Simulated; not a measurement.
# BaSnAg2S4, a composed functional: a self-consistent calculation at fixed positions

Program: an electronic-structure code (development build), plane waves with its own PAW datasets. The cell is strained, with displaced atoms. It was generated, and needn't be a real material.

## Input

Lengths are in Å, energies in eV and positions fractional. Keys for the starting density, mixing and convergence are left out.

```yaml
crystal:
  lattice:
    - [-3.544181, 4.004856, 3.404072]
    - [3.542628, -3.970343, 3.361585]
    - [3.602271, 4.021349, -3.363199]
  atoms:
    - { symbol: Ba, position: [0.006515, 0.018673, 0.011198] }
    - { symbol: Sn, position: [0.508267, 0.019582, 0.510945] }
    - { symbol: Ag, position: [0.192075, 0.48433, 0.680087] }
    - { symbol: Ag, position: [0.793557, 0.503225, 0.292581] }
    - { symbol: S, position: [0.519006, 0.389261, 0.528276] }
    - { symbol: S, position: [0.859797, 0.998454, 0.461939] }
    - { symbol: S, position: [0.466462, 0.000651, 0.876224] }
    - { symbol: S, position: [0.13347, 0.598685, 0.127339] }
kpoints:
  mp_grid: { grid: [4, 4, 4], shift: [0.5, 0.0, 0.0] }
magnetization:
  spin_polarized: false
scf:
  occupations: { method: fermi_dirac }
  lower_state_search: "off"
hamiltonian:
  pseudopotentials: { kind: paw }
  xc: { exchange: r2scan, correlation: pbesol }
basis:
  ecutwfc: 500
```

## Result

- Free energy: -30889.3092 eV per cell, -3861.1637 eV per atom (its zero depends on the PAW datasets)
- Energy extrapolated to zero smearing: -30889.3092 eV per cell
- Valence electrons: 86
- k-points at the start of the run: 32
- Spin: not polarised

Electrons near each atom are the smooth valence density's integral over a sphere (radii in Å: Ba 1.40, Sn 1.40, Ag 1.40, S 1.32). The spheres may overlap, only waves up to 11 Å⁻¹ are summed, and the values aren't ionic charges.

| Atom | Electrons |
|---|---|
| Ba 1 | 7.33 |
| Sn 2 | 12.41 |
| Ag 3 | 18.04 |
| Ag 4 | 18.01 |
| S 5 | 5.51 |
| S 6 | 5.47 |
| S 7 | 5.40 |
| S 8 | 5.38 |

Long-wave Fourier components of the smooth valence density, as the integral over the cell of the density times exp(-iG·r), in electrons:

| h k l | d, Å | Re | Im |
|---|---|---|---|
| 0 0 1 | 5.375 | -18.5 | -1.06 |
| 1 -1 0 | 5.298 | -16.0 | -0.14 |
| 1 0 0 | 5.199 | 2.59 | 0.46 |
| 0 1 -1 | 5.147 | 2.06 | 0.35 |
| 1 0 -1 | 4.914 | -13.4 | 1.49 |
| 0 1 0 | 4.911 | -13.2 | -3.57 |
| 1 -1 1 | 4.013 | -17.2 | -2.33 |
| 1 -1 -1 | 3.572 | 30.2 | -0.35 |
| 1 1 -1 | 3.383 | 30.2 | -1.80 |
| 1 0 1 | 3.134 | 31.9 | -7.45 |
| 0 1 -2 | 3.112 | 32.0 | -11.5 |
| 2 -1 0 | 3.104 | 32.5 | 10.1 |
| 1 -2 1 | 3.081 | 33.1 | -6.10 |
| 0 1 1 | 2.956 | 6.64 | 7.35 |

This state isn't known to be the ground state.
